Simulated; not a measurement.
# ReSr2O6, RPBE: a self-consistent calculation at fixed positions

Program: an electronic-structure code (development build), plane waves with its own PAW datasets. The cell is a crystal's, with a point defect. It was generated, and needn't be a real material.

## Input

Lengths are in Å, energies in eV and positions fractional. Keys for the starting density, mixing and convergence are left out.

```yaml
crystal:
  lattice:
    - [-0.00044, 4.085439, 4.085924]
    - [4.083852, -0.002803, 4.088287]
    - [4.08274, 4.08669, -0.001691]
  atoms:
    - { symbol: Re, position: [0.001374, 0.001729, 0.999822] }
    - { symbol: Sr, position: [0.243421, 0.271435, 0.24708] }
    - { symbol: Sr, position: [0.73346, 0.758203, 0.751735] }
    - { symbol: O, position: [0.753267, 0.274142, 0.243794] }
    - { symbol: O, position: [0.251143, 0.742109, 0.242232] }
    - { symbol: O, position: [0.249611, 0.751971, 0.754626] }
    - { symbol: O, position: [0.738463, 0.281081, 0.745364] }
    - { symbol: O, position: [0.251483, 0.257981, 0.739616] }
    - { symbol: O, position: [0.752227, 0.762436, 0.235512] }
kpoints:
  mp_grid: { grid: [4, 4, 4], shift: [0.0, 0.0, 0.0] }
magnetization:
  spin_polarized: false
scf:
  occupations: { method: fermi_dirac, width: 0.0235 }
  lower_state_search: "off"
hamiltonian:
  pseudopotentials: { kind: paw }
  xc: rpbe
basis:
  ecutwfc: 420
```

## Result

- Free energy: -21399.2955 eV per cell, -2377.6995 eV per atom (its zero depends on the PAW datasets)
- Energy extrapolated to zero smearing: -21399.2845 eV per cell
- Valence electrons: 71
- k-points at the start of the run: 36
- Spin: not polarised

Electrons near each atom are the smooth valence density's integral over a sphere (radii in Å: Re 1.40, Sr 1.40, O 0.95). The spheres may overlap, only waves up to 11 Å⁻¹ are summed, and the values aren't ionic charges.

| Atom | Electrons |
|---|---|
| Re 1 | 13.72 |
| Sr 2 | 7.95 |
| Sr 3 | 7.95 |
| O 4 | 5.49 |
| O 5 | 5.54 |
| O 6 | 5.53 |
| O 7 | 5.48 |
| O 8 | 5.51 |
| O 9 | 5.55 |

Long-wave Fourier components of the smooth valence density, as its integral over the cell times exp(-iG·r), in electrons:

| h k l | d, Å | Re | Im |
|---|---|---|---|
| 0 1 0 | 4.721 | 8.57 | 0.08 |
| 0 0 1 | 4.719 | 11.9 | 0.04 |
| 1 0 0 | 4.717 | 10.4 | -0.15 |
| 1 1 1 | 4.717 | 12.4 | -0.18 |
| 1 1 0 | 4.088 | 8.26 | -0.53 |
| 1 0 1 | 4.088 | 8.36 | -1.12 |
| 0 1 1 | 4.083 | 8.31 | 1.61 |
| 0 1 -1 | 2.892 | 7.90 | 0.51 |
| 1 -1 0 | 2.889 | 7.88 | 0.40 |
| 1 2 1 | 2.889 | 7.70 | 0.17 |
| 2 1 1 | 2.889 | 7.74 | -0.73 |
| 1 0 -1 | 2.889 | 7.84 | 1.40 |
| 1 1 2 | 2.888 | 7.88 | 0.84 |
| 1 2 0 | 2.466 | 4.15 | 0.17 |

This state isn't known to be the ground state.
